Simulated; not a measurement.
# AuCu3, PBEsol: a self-consistent calculation at fixed positions

Program: an electronic-structure code (development build), plane waves with its own PAW datasets. The cell matches entry 9013496 of the Crystallography Open Database, at 1.037 times its volume per atom.

## Input

Lengths are in Å, energies in eV and positions fractional. Keys for the starting density, mixing and convergence are left out.

```yaml
crystal:
  lattice:
    - [3.78589732, 0.0, 0.0]
    - [0.0, 3.78589732, 0.0]
    - [0.0, 0.0, 3.78589732]
  atoms:
    - { symbol: Au, position: [0.0, 0.0, 0.0] }
    - { symbol: Cu, position: [0.0, 0.5, 0.5] }
    - { symbol: Cu, position: [0.5, 0.0, 0.5] }
    - { symbol: Cu, position: [0.5, 0.5, 0.0] }
kpoints:
  mp_grid: { grid: [5, 5, 5], shift: [0.5, 0.5, 0.5] }
magnetization:
  spin_polarized: true
scf:
  occupations: { method: fermi_dirac, width: 0.1493 }
hamiltonian:
  pseudopotentials: { kind: paw }
  xc: pbesol
basis:
  ecutwfc: 420
```

## Result

- Free energy: -32773.5549 eV per cell, -8193.3887 eV per atom (its zero depends on the PAW datasets)
- Energy extrapolated to zero smearing: -32773.5064 eV per cell
- Valence electrons: 76
- k-points at the start of the run: 10
- Spin: collinear, with every site's spin moment under 0.01 μB

Electrons near each atom are the smooth valence density's integral over a sphere (radii in Å: Au 1.40, Cu 1.40). The spheres may overlap, only waves up to 11 Å⁻¹ are summed, and the values aren't ionic charges.

| Atom | Electrons |
|---|---|
| Au 1 | 18.02 |
| Cu 2 | 18.63 |
| Cu 3 | 18.63 |
| Cu 4 | 18.63 |

Long-wave Fourier components of the smooth valence density, as its integral over the cell times exp(-iG·r), in electrons:

| h k l | d, Å | Re | Im |
|---|---|---|---|
| 0 0 1 | 3.786 | -2.07 | 0.00 |
| 0 1 0 | 3.786 | -2.07 | 0.00 |
| 1 0 0 | 3.786 | -2.07 | 0.00 |
| 0 1 1 | 2.677 | -3.32 | 0.00 |
| 0 1 -1 | 2.677 | -3.32 | 0.00 |
| 1 0 1 | 2.677 | -3.32 | 0.00 |
| 1 0 -1 | 2.677 | -3.32 | 0.00 |
| 1 1 0 | 2.677 | -3.32 | 0.00 |
| 1 -1 0 | 2.677 | -3.32 | 0.00 |
| 1 1 1 | 2.186 | 44.4 | 0.00 |
| 1 1 -1 | 2.186 | 44.4 | 0.00 |
| 1 -1 1 | 2.186 | 44.4 | 0.00 |
| 1 -1 -1 | 2.186 | 44.4 | 0.00 |
| 0 0 2 | 1.893 | 39.0 | 0.00 |

This state isn't known to be the ground state.
